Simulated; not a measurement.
# GdInPd2, PBE +U: a self-consistent calculation at fixed positions

Program: an electronic-structure code (development build), plane waves with its own PAW datasets. The cell matches entry 1523492 of the Crystallography Open Database, at 1.026 times its volume per atom.

## Input

Lengths are in Å, energies in eV and positions fractional. Keys for the starting density, mixing and convergence are left out.

```yaml
crystal:
  lattice:
    - [0.0, 3.40717727, 3.40717727]
    - [3.40717727, 0.0, 3.40717727]
    - [3.40717727, 3.40717727, 0.0]
  atoms:
    - { symbol: Gd, position: [0.5, 0.5, 0.5], spin: -0.36 }
    - { symbol: In, position: [0.0, 0.0, 0.0] }
    - { symbol: Pd, position: [0.25, 0.25, 0.25], spin: -0.31 }
    - { symbol: Pd, position: [0.75, 0.75, 0.75], spin: -0.31 }
kpoints:
  mp_grid: { grid: [5, 5, 5], shift: [0.0, 0.0, 0.0] }
magnetization:
  spin_polarized: true
scf:
  occupations: { method: gaussian, width: 0.013 }
hamiltonian:
  pseudopotentials: { kind: paw }
  xc: pbe
  hubbard:
    projectors: all-electron-ortho-atomic
    sites: [{ species: Gd, l: f, u_eff: 4.18 }]
basis:
  ecutwfc: 420
```

## Result

- Free energy: -28878.6763 eV per cell, -7219.6691 eV per atom (its zero depends on the PAW datasets)
- Valence electrons: 67
- Spin: collinear
- Total spin moment of the cell: about -7.3 μB

Electrons near each atom are the smooth valence density's integral over a sphere (radii in Å: Gd 1.40, In 1.40, Pd 1.40). The spheres may overlap, only waves up to 11 Å⁻¹ are summed, and the values aren't ionic charges. The spin moments are the program's own, from other spheres that don't overlap.

| Atom | Electrons | Spin moment, μB |
|---|---|---|
| Gd 1 | 15.77 | -7.07 |
| In 2 | 11.52 | -0.01 |
| Pd 3 | 17.29 | 0.00 |
| Pd 4 | 17.29 | 0.00 |

Eigenvalues of the Hubbard occupation matrices (spin up; spin down):

- Gd 1 4f: 0.01 0.01 0.01 0.01 0.01 0.01 0.01; 1.00 1.00 1.00 1.00 1.00 1.00 1.00

Long-wave Fourier components of the smooth valence density, as its integral over the cell times exp(-iG·r), in electrons:

| h k l | d, Å | Re | Im |
|---|---|---|---|
| 0 1 0 | 3.934 | -3.40 | 0.00 |
| 1 0 0 | 3.934 | -3.40 | 0.00 |
| 0 0 1 | 3.934 | -3.40 | 0.00 |
| 1 1 1 | 3.934 | -3.40 | 0.00 |
| 0 1 1 | 3.407 | -5.73 | 0.00 |
| 1 0 1 | 3.407 | -5.73 | 0.00 |
| 1 1 0 | 3.407 | -5.73 | 0.00 |
| 1 -1 0 | 2.409 | 33.2 | 0.00 |
| 0 1 -1 | 2.409 | 33.2 | 0.00 |
| 1 0 -1 | 2.409 | 33.2 | 0.00 |
| 1 2 1 | 2.409 | 33.2 | 0.00 |
| 2 1 1 | 2.409 | 33.2 | 0.00 |
| 1 1 2 | 2.409 | 33.2 | 0.00 |
| 0 2 1 | 2.055 | -1.84 | 0.00 |

This state isn't known to be the ground state.
